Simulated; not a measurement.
# Eu2Cl2O4H4, PBE: a self-consistent calculation at fixed positions

Program: an electronic-structure code (development build), plane waves with its own PAW datasets. The cell is a slab in vacuum. It was generated, and needn't be a real material.

## Input

Lengths are in Å, energies in eV and positions fractional. Keys for the starting density, mixing and convergence are left out.

```yaml
crystal:
  lattice:
    - [7.709493, 0.0, 0.0]
    - [-1.993871, -5.916742, 0.0]
    - [0.0, 0.0, 13.70559]
  atoms:
    - { symbol: Eu, position: [0.038758, 0.256152, 0.088798] }
    - { symbol: Eu, position: [0.719496, 0.624972, 0.146088] }
    - { symbol: Cl, position: [0.412869, 0.240078, 0.048709] }
    - { symbol: Cl, position: [0.37172, 0.679356, 0.183626] }
    - { symbol: O, position: [0.762651, 0.023173, 0.165166] }
    - { symbol: O, position: [0.005602, 0.867552, 0.076479] }
    - { symbol: O, position: [0.961694, 0.479046, 0.209065] }
    - { symbol: O, position: [0.835103, 0.412213, 0.022872] }
    - { symbol: H, position: [0.651622, 0.00067, 0.1237] }
    - { symbol: H, position: [0.150549, 0.886713, 0.115345] }
    - { symbol: H, position: [0.302271, 0.687007, 0.006871] }
    - { symbol: H, position: [0.494808, 0.207052, 0.219543] }
kpoints:
  mp_grid: { grid: [3, 3, 1], shift: [0.5, 0.5, 0.0] }
magnetization:
  spin_polarized: false
scf:
  occupations: { method: fermi_dirac }
  lower_state_search: "off"
hamiltonian:
  pseudopotentials: { kind: paw }
  xc: pbe
basis:
  ecutwfc: 420
```

## Result

- Free energy: -22010.9563 eV per cell, -1834.2464 eV per atom (its zero depends on the PAW datasets)
- Energy extrapolated to zero smearing: -22010.1745 eV per cell
- Valence electrons: 76
- k-points at the start of the run: 5
- Spin: not polarised

Electrons near each atom are the smooth valence density's integral over a sphere (radii in Å: Eu 1.40, Cl 1.28, O 0.95, H 0.66). The spheres may overlap, only waves up to 11 Å⁻¹ are summed, and the values aren't ionic charges.

| Atom | Electrons |
|---|---|
| Eu 1 | 14.64 |
| Eu 2 | 14.56 |
| Cl 3 | 6.09 |
| Cl 4 | 6.10 |
| O 5 | 5.74 |
| O 6 | 5.58 |
| O 7 | 5.38 |
| O 8 | 5.40 |
| H 9 | 0.98 |
| H 10 | 0.61 |
| H 11 | 0.43 |
| H 12 | 0.44 |

Long-wave Fourier components of the smooth valence density, as its integral over the cell times exp(-iG·r), in electrons:

| h k l | d, Å | Re | Im |
|---|---|---|---|
| 0 0 1 | 13.706 | 51.2 | -46.6 |
| 1 0 0 | 7.306 | 15.6 | 14.3 |
| 0 0 2 | 6.853 | 4.68 | -51.7 |
| 1 0 1 | 6.447 | 23.9 | 0.18 |
| 1 0 -1 | 6.447 | 1.49 | 15.8 |
| 0 1 0 | 5.917 | -12.4 | -4.59 |
| 1 -1 0 | 5.545 | 5.77 | 3.62 |
| 0 1 1 | 5.432 | -3.29 | 0.60 |
| 0 1 -1 | 5.432 | -9.30 | -16.3 |
| 1 -1 1 | 5.140 | 11.8 | -3.37 |
| 1 -1 -1 | 5.140 | 0.87 | 4.09 |
| 1 0 2 | 4.998 | 18.2 | -16.2 |
| 1 0 -2 | 4.998 | -5.10 | 6.86 |
| 0 0 3 | 4.569 | -19.0 | -24.4 |

This state isn't known to be the ground state.
